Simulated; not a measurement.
# Pb2Pd2O4, PBE: a self-consistent calculation at fixed positions

Program: an electronic-structure code (development build), plane waves with its own PAW datasets. The cell is a slab in vacuum. It was generated, and needn't be a real material.

## Input

Lengths are in Å, energies in eV and positions fractional. Keys for the starting density, mixing and convergence are left out.

```yaml
crystal:
  lattice:
    - [5.974464, 0.0, 0.0]
    - [1.86254, -4.303041, 0.0]
    - [0.0, 0.0, 15.453831]
  atoms:
    - { symbol: Pb, position: [0.149848, 0.999364, 0.254517] }
    - { symbol: Pb, position: [0.428011, 0.301016, 0.09696] }
    - { symbol: Pd, position: [0.044008, 0.011295, 0.019848] }
    - { symbol: Pd, position: [0.820095, 0.636392, 0.178356] }
    - { symbol: O, position: [0.809487, 0.875905, 0.290828] }
    - { symbol: O, position: [0.512396, 0.526758, 0.21341] }
    - { symbol: O, position: [0.77867, 0.402462, 0.066505] }
    - { symbol: O, position: [0.083012, 0.749677, 0.129812] }
kpoints:
  mp_grid: { grid: [4, 4, 1], shift: [0.0, 0.5, 0.0] }
magnetization:
  spin_polarized: false
scf:
  occupations: { method: fermi_dirac }
  lower_state_search: "off"
hamiltonian:
  pseudopotentials: { kind: paw }
  xc: pbe
basis:
  ecutwfc: 420
```

## Result

- Free energy: -40020.2181 eV per cell, -5002.5273 eV per atom (its zero depends on the PAW datasets)
- Energy extrapolated to zero smearing: -40020.1153 eV per cell
- Valence electrons: 88
- k-points at the start of the run: 8
- Spin: not polarised

Electrons near each atom are the smooth valence density's integral over a sphere (radii in Å: Pb 1.40, Pd 1.40, O 0.95). The spheres may overlap, only waves up to 11 Å⁻¹ are summed, and the values aren't ionic charges.

| Atom | Electrons |
|---|---|
| Pb 1 | 11.83 |
| Pb 2 | 11.92 |
| Pd 3 | 17.16 |
| Pd 4 | 17.34 |
| O 5 | 5.41 |
| O 6 | 5.50 |
| O 7 | 5.52 |
| O 8 | 5.62 |

Long-wave Fourier components of the smooth valence density, as the integral over the cell of the density times exp(-iG·r), in electrons:

| h k l | d, Å | Re | Im |
|---|---|---|---|
| 0 0 1 | 15.454 | 45.2 | -57.8 |
| 0 0 2 | 7.727 | -9.01 | -37.9 |
| 1 0 0 | 5.483 | 20.3 | 4.49 |
| 1 0 1 | 5.167 | 17.7 | -8.81 |
| 1 0 -1 | 5.167 | 5.54 | 8.90 |
| 0 0 3 | 5.151 | -4.50 | -2.53 |
| 1 0 2 | 4.471 | 8.53 | -7.82 |
| 1 0 -2 | 4.471 | -0.25 | -4.90 |
| 1 1 0 | 4.319 | 11.9 | -3.54 |
| 0 1 0 | 4.303 | 5.94 | 7.14 |
| 1 1 1 | 4.160 | 9.84 | -1.28 |
| 1 1 -1 | 4.160 | 12.9 | -1.01 |
| 0 1 1 | 4.145 | 12.3 | -2.06 |
| 0 1 -1 | 4.145 | -9.80 | -5.60 |

This state isn't known to be the ground state.
